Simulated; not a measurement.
# GaLuAu2, r2SCAN: a self-consistent calculation at fixed positions

Program: an electronic-structure code (development build), plane waves with its own PAW datasets. The cell is a known structure type with other elements put in, then strained and with its atoms displaced. It was generated, and needn't be a real material.

## Input

Lengths are in Å, energies in eV and positions fractional. Keys for the starting density, mixing and convergence are left out.

```yaml
crystal:
  lattice:
    - [0.013477, 3.369153, 3.407998]
    - [3.448789, -0.007868, 3.429342]
    - [3.405492, 3.3472, 0.03543]
  atoms:
    - { symbol: Ga, position: [0.538059, 0.520926, 0.42812] }
    - { symbol: Lu, position: [0.039127, 0.992665, 0.014005] }
    - { symbol: Au, position: [0.247955, 0.286978, 0.257637] }
    - { symbol: Au, position: [0.801134, 0.785634, 0.652035] }
kpoints:
  mp_grid: { grid: [5, 5, 5], shift: [0.5, 0.5, 0.5] }
magnetization:
  spin_polarized: false
scf:
  occupations: { method: gaussian, width: 0.0522 }
  lower_state_search: "off"
hamiltonian:
  pseudopotentials: { kind: paw }
  xc: r2scan
basis:
  ecutwfc: 500
```

## Result

- Free energy: -44862.9131 eV per cell, -11215.7283 eV per atom (its zero depends on the PAW datasets)
- Energy extrapolated to zero smearing: -44862.9120 eV per cell
- Valence electrons: 76
- k-points at the start of the run: 63
- Spin: not polarised

Electrons near each atom are the smooth valence density's integral over a sphere (radii in Å: Ga 1.40, Lu 1.40, Au 1.40). The spheres may overlap, only waves up to 11 Å⁻¹ are summed, and the values aren't ionic charges.

| Atom | Electrons |
|---|---|
| Ga 1 | 11.93 |
| Lu 2 | 23.03 |
| Au 3 | 17.96 |
| Au 4 | 17.99 |

Long-wave Fourier components of the smooth valence density, as its integral over the cell times exp(-iG·r), in electrons:

| h k l | d, Å | Re | Im |
|---|---|---|---|
| 0 1 0 | 3.947 | 9.26 | 2.31 |
| 1 1 1 | 3.935 | 13.3 | -6.88 |
| 1 0 0 | 3.915 | 13.6 | -3.06 |
| 0 0 1 | 3.881 | 1.35 | -8.81 |
| 0 1 1 | 3.420 | 3.03 | 0.89 |
| 1 1 0 | 3.401 | 3.24 | 2.45 |
| 1 0 1 | 3.362 | 1.44 | -7.30 |
| 1 2 1 | 2.432 | 39.9 | -9.92 |
| 1 -1 0 | 2.408 | 40.2 | -3.74 |
| 2 1 1 | 2.396 | 38.3 | -13.3 |
| 1 0 -1 | 2.392 | 35.1 | -14.2 |
| 1 1 2 | 2.387 | 36.2 | 1.61 |
| 0 1 -1 | 2.386 | 36.1 | -10.9 |
| 0 2 1 | 2.072 | 11.0 | -2.17 |

This state isn't known to be the ground state.
